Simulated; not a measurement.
# Ge4Ca2Be4, PBEsol: a self-consistent calculation at fixed positions

Program: an electronic-structure code (development build), plane waves with its own PAW datasets. The cell is strained, with displaced atoms. It was generated, and needn't be a real material.

## Input

Lengths are in Å, energies in eV and positions fractional. Keys for the starting density, mixing and convergence are left out.

```yaml
crystal:
  lattice:
    - [3.912993, -0.002712, -0.001823]
    - [-0.002712, 3.916559, 0.001038]
    - [-0.004497, 0.002563, 9.663164]
  atoms:
    - { symbol: Ge, position: [0.289619, 0.213749, 0.331751] }
    - { symbol: Ge, position: [0.781545, 0.691244, 0.63649] }
    - { symbol: Ca, position: [0.286205, 0.196288, 0.765386] }
    - { symbol: Ca, position: [0.73641, 0.669441, 0.260788] }
    - { symbol: Be, position: [0.286383, 0.213109, 0.126664] }
    - { symbol: Be, position: [0.694181, 0.770004, 0.904276] }
    - { symbol: Ge, position: [0.79951, 0.282406, 0.014287] }
    - { symbol: Ge, position: [0.245181, 0.6924, 0.025422] }
    - { symbol: Be, position: [0.728187, 0.267415, 0.509832] }
    - { symbol: Be, position: [0.265669, 0.713104, 0.492741] }
kpoints:
  mp_grid: { grid: [5, 5, 2], shift: [0.0, 0.5, 0.5] }
magnetization:
  spin_polarized: false
scf:
  occupations: { method: fermi_dirac }
  lower_state_search: "off"
hamiltonian:
  pseudopotentials: { kind: paw }
  xc: pbesol
basis:
  ecutwfc: 420
```

## Result

- Free energy: -20963.4355 eV per cell, -2096.3435 eV per atom (its zero depends on the PAW datasets)
- Energy extrapolated to zero smearing: -20963.4092 eV per cell
- Valence electrons: 84
- k-points at the start of the run: 25
- Spin: not polarised

Electrons near each atom are the smooth valence density's integral over a sphere (radii in Å: Ge 1.40, Ca 1.40, Be 1.31). The spheres may overlap, only waves up to 11 Å⁻¹ are summed, and the values aren't ionic charges.

| Atom | Electrons |
|---|---|
| Ge 1 | 13.30 |
| Ge 2 | 13.19 |
| Ca 3 | 8.57 |
| Ca 4 | 8.78 |
| Be 5 | 2.76 |
| Be 6 | 2.22 |
| Ge 7 | 13.45 |
| Ge 8 | 13.45 |
| Be 9 | 1.94 |
| Be 10 | 1.82 |

Long-wave Fourier components of the smooth valence density, as its integral over the cell times exp(-iG·r), in electrons:

| h k l | d, Å | Re | Im |
|---|---|---|---|
| 0 0 1 | 9.663 | 10.6 | -5.16 |
| 0 0 2 | 4.832 | 2.79 | -5.07 |
| 0 1 0 | 3.917 | -8.72 | -1.44 |
| 1 0 0 | 3.913 | 0.17 | -0.26 |
| 0 1 1 | 3.630 | -8.90 | -1.84 |
| 0 1 -1 | 3.629 | 1.75 | -3.83 |
| 1 0 -1 | 3.628 | 9.45 | -5.82 |
| 1 0 1 | 3.626 | -3.10 | -0.55 |
| 0 0 3 | 3.221 | 34.8 | -1.13 |
| 0 1 2 | 3.043 | 12.2 | 10.2 |
| 1 0 -2 | 3.042 | -9.75 | 8.44 |
| 0 1 -2 | 3.042 | -22.5 | -3.31 |
| 1 0 2 | 3.039 | 21.2 | -1.54 |
| 1 -1 0 | 2.770 | 7.23 | -10.1 |

This state isn't known to be the ground state.
